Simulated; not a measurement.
# N2C8Br4Mn2, PBE +U: a self-consistent calculation at fixed positions

Program: an electronic-structure code (development build), plane waves with its own PAW datasets. The cell is a known structure type with other elements put in, at an estimated volume. It was generated, and needn't be a real material. It carries a charge of +1 e.

## Input

Lengths are in Å, energies in eV and positions fractional. Keys for the starting density, mixing and convergence are left out.

```yaml
crystal:
  lattice:
    - [0.0, 6.78663, 0.0]
    - [6.969731, -3.393315, 0.0]
    - [-2.063278, 3.393315, -8.077641]
  atoms:
    - { symbol: "N", position: [0.8752, 0.8673, 0.1169] }
    - { symbol: "N", position: [0.1248, 0.1327, 0.8831] }
    - { symbol: C, position: [0.8544, 0.0025, 0.2937] }
    - { symbol: C, position: [0.1456, 0.9975, 0.7063] }
    - { symbol: C, position: [0.7609, 0.6536, 0.1318] }
    - { symbol: C, position: [0.2391, 0.3464, 0.8682] }
    - { symbol: C, position: [0.757, 0.8991, 0.0207] }
    - { symbol: C, position: [0.8786, 0.1009, 0.9793] }
    - { symbol: C, position: [0.243, 0.1009, 0.9793] }
    - { symbol: C, position: [0.1214, 0.8991, 0.0207] }
    - { symbol: Br, position: [0.14941, 0.62488, 0.32606] }
    - { symbol: Br, position: [0.85059, 0.37512, 0.67394] }
    - { symbol: Mn, position: [0.25464, 0.5, 0.5], spin: 4.5 }
    - { symbol: Mn, position: [0.74536, 0.5, 0.5], spin: -4.5 }
    - { symbol: Br, position: [0.4556, 0.25361, 0.34241] }
    - { symbol: Br, position: [0.5444, 0.74639, 0.65759] }
kpoints:
  mp_grid: { grid: [3, 3, 3], shift: [0.0, 0.0, 0.5] }
magnetization:
  spin_polarized: true
scf:
  occupations: { method: fermi_dirac, width: 0.0107 }
hamiltonian:
  pseudopotentials: { kind: paw }
  xc: pbe
  hubbard:
    sites: [{ species: Mn, l: d, u_eff: 2.01 }]
    projectors: all-electron-ortho-atomic
total_charge: 1
basis:
  ecutwfc: 420
```

## Result

- Free energy: -21675.4127 eV per cell, -1354.7133 eV per atom (its zero depends on the PAW datasets)
- Energy extrapolated to zero smearing: -21675.4110 eV per cell
- Valence electrons: 99
- k-points at the start of the run: 14 (the crystal's symmetry wasn't imposed)
- Spin: collinear
- Total spin moment of the cell: about 3.0 μB

Electrons near each atom are the smooth valence density's integral over a sphere (radii in Å: N 1.02, C 1.06, Br 1.40, Mn 1.40). The spheres may overlap, only waves up to 11 Å⁻¹ are summed, and the values aren't ionic charges. The spin moments are the program's own, from other spheres that don't overlap.

| Atom | Electrons | Spin moment, μB |
|---|---|---|
| N 1 | 5.43 | -0.01 |
| N 2 | 5.43 | -0.01 |
| C 3 | 3.27 | 0.38 |
| C 4 | 3.27 | 0.38 |
| C 5 | 3.27 | 0.30 |
| C 6 | 3.27 | 0.30 |
| C 7 | 3.80 | -0.02 |
| C 8 | 3.80 | -0.02 |
| C 9 | 3.81 | 0.01 |
| C 10 | 3.81 | 0.01 |
| Br 11 | 6.05 | -0.03 |
| Br 12 | 6.05 | -0.03 |
| Mn 13 | 13.89 | 4.27 |
| Mn 14 | 13.91 | -4.32 |
| Br 15 | 6.07 | 0.00 |
| Br 16 | 6.07 | 0.00 |

Long-wave Fourier components of the smooth valence density, as the integral over the cell of the density times exp(-iG·r), in electrons:

| h k l | d, Å | Re | Im |
|---|---|---|---|
| 0 0 1 | 8.078 | -16.1 | 0.00 |
| 0 1 0 | 6.753 | -15.4 | 0.00 |
| 0 1 -1 | 5.957 | 34.1 | 0.00 |
| 1 0 0 | 5.897 | 10.8 | 0.01 |
| 1 -1 1 | 5.897 | 10.8 | 0.01 |
| 1 0 1 | 5.481 | 15.8 | -0.01 |
| 1 -1 0 | 5.481 | 15.8 | -0.01 |
| 0 1 1 | 4.646 | 44.1 | 0.00 |
| 1 0 -1 | 4.269 | 6.79 | -0.03 |
| 1 -1 2 | 4.269 | 6.79 | -0.03 |
| 0 0 2 | 4.039 | 22.3 | 0.00 |
| 0 1 -2 | 3.920 | -29.3 | 0.00 |
| 1 1 0 | 3.833 | 0.92 | -0.03 |
| 1 -2 1 | 3.833 | 0.92 | -0.03 |

This state isn't known to be the ground state.
